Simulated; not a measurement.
# Y2Te2, a composed functional: a self-consistent calculation at fixed positions

Program: an electronic-structure code (development build), plane waves with its own PAW datasets. The cell is strained, with displaced atoms. It was generated, and needn't be a real material.

## Input

Lengths are in Å, energies in eV and positions fractional. Keys for the starting density, mixing and convergence are left out.

```yaml
crystal:
  lattice:
    - [-5.998762, 3.220497, 3.10171]
    - [3.112377, 0.070198, 3.257505]
    - [3.047426, 3.18144, 0.135149]
  atoms:
    - { symbol: "Y", position: [0.983624, 0.02164, 0.963482] }
    - { symbol: "Y", position: [0.515453, 0.482888, 0.525024] }
    - { symbol: Te, position: [0.245868, 0.739501, 0.73071] }
    - { symbol: Te, position: [0.760362, 0.256999, 0.215279] }
kpoints:
  mp_grid: { grid: [3, 5, 5], shift: [0.5, 0.0, 0.5] }
magnetization:
  spin_polarized: false
scf:
  occupations: { method: cold, width: 0.0667 }
  lower_state_search: "off"
hamiltonian:
  pseudopotentials: { kind: paw }
  xc: { exchange: rpbe, correlation: pbe }
basis:
  ecutwfc: 420
```

## Result

- Free energy: -21693.4455 eV per cell, -5423.3614 eV per atom (its zero depends on the PAW datasets)
- Energy extrapolated to zero smearing: -21693.4448 eV per cell
- Valence electrons: 54
- k-points at the start of the run: 38
- Spin: not polarised

Electrons near each atom are the smooth valence density's integral over a sphere (radii in Å: Y 1.40, Te 1.40). The spheres may overlap, only waves up to 11 Å⁻¹ are summed, and the values aren't ionic charges.

| Atom | Electrons |
|---|---|
| Y 1 | 8.87 |
| Y 2 | 8.82 |
| Te 3 | 14.22 |
| Te 4 | 14.30 |

Long-wave Fourier components of the smooth valence density, as its integral over the cell times exp(-iG·r), in electrons:

| h k l | d, Å | Re | Im |
|---|---|---|---|
| 1 0 0 | 7.192 | 1.31 | 1.86 |
| 0 1 0 | 3.827 | -1.26 | -1.62 |
| 0 0 1 | 3.759 | 0.99 | 2.75 |
| 1 -1 -1 | 3.755 | -0.81 | 0.60 |
| 0 1 1 | 3.723 | -8.96 | -3.75 |
| 1 -1 0 | 3.618 | -9.52 | 0.89 |
| 2 0 0 | 3.596 | -9.35 | 0.92 |
| 1 0 -1 | 3.517 | -8.66 | 3.63 |
| 1 1 0 | 3.180 | 30.8 | -0.30 |
| 1 0 1 | 3.172 | 30.0 | 3.34 |
| 2 -1 -1 | 3.037 | 28.8 | -4.25 |
| 1 1 1 | 2.988 | -0.99 | 1.65 |
| 2 -1 0 | 2.850 | -0.70 | 3.17 |
| 2 0 -1 | 2.778 | -2.40 | 0.55 |

This state isn't known to be the ground state.
